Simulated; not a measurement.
# AgAsSe2, PBE with spin-orbit coupling: a self-consistent calculation at fixed positions

Program: an electronic-structure code (development build), plane waves with its own PAW datasets. The cell is strained, with displaced atoms. It was generated, and needn't be a real material.

## Input

Lengths are in Å, energies in eV and positions fractional. Keys for the starting density, mixing and convergence are left out.

```yaml
crystal:
  lattice:
    - [3.943411, -0.047005, 0.045105]
    - [-2.012414, 3.355677, -0.055091]
    - [-1.907024, 1.069042, 6.705074]
  atoms:
    - { symbol: Ag, position: [0.501359, 0.522975, 0.498687] }
    - { symbol: As, position: [0.998151, 0.997871, 0.998967] }
    - { symbol: Se, position: [0.229758, 0.730566, 0.773927] }
    - { symbol: Se, position: [0.71012, 0.227757, 0.218338] }
kpoints:
  mp_grid: { grid: [5, 6, 3], shift: [0.0, 0.5, 0.0] }
magnetization:
  noncollinear: true
  spin_orbit: true
scf:
  occupations: { method: fermi_dirac, width: 0.0975 }
hamiltonian:
  pseudopotentials: { kind: paw_fr }
  xc: pbe
basis:
  ecutwfc: 420
```

## Result

- Free energy: -23387.8392 eV per cell, -5846.9598 eV per atom (its zero depends on the PAW datasets)
- Energy extrapolated to zero smearing: -23387.8332 eV per cell
- Valence electrons: 66
- k-points at the start of the run: 45
- Spin: spinor wavefunctions, with every site's spin moment under 0.01 μB

Electrons near each atom are the smooth valence density's integral over a sphere (radii in Å: Ag 1.40, As 1.40, Se 1.40). The spheres may overlap, only waves up to 11 Å⁻¹ are summed, and the values aren't ionic charges.

| Atom | Electrons |
|---|---|
| Ag 1 | 17.86 |
| As 2 | 13.79 |
| Se 3 | 14.96 |
| Se 4 | 14.98 |

Long-wave Fourier components of the smooth valence density, as the integral over the cell of the density times exp(-iG·r), in electrons:

| h k l | d, Å | Re | Im |
|---|---|---|---|
| 0 0 1 | 6.736 | 1.31 | 0.08 |
| 0 0 2 | 3.368 | 2.42 | -0.70 |
| 1 -1 -1 | 3.364 | -5.67 | -1.91 |
| 1 0 0 | 3.317 | -4.34 | 0.01 |
| 0 1 0 | 3.297 | -2.60 | 2.13 |
| 1 -1 0 | 3.276 | 0.90 | 0.47 |
| 1 0 -1 | 3.177 | 1.38 | -3.84 |
| 0 1 1 | 3.146 | 1.44 | -4.98 |
| 1 0 1 | 2.809 | 41.3 | 4.45 |
| 0 1 -1 | 2.806 | 41.7 | 0.41 |
| 1 -1 -2 | 2.799 | 41.2 | 1.48 |
| 1 -1 1 | 2.653 | -6.71 | -1.97 |
| 1 0 -2 | 2.570 | -7.70 | -0.49 |
| 0 1 2 | 2.547 | -8.78 | 0.45 |

This state isn't known to be the ground state.
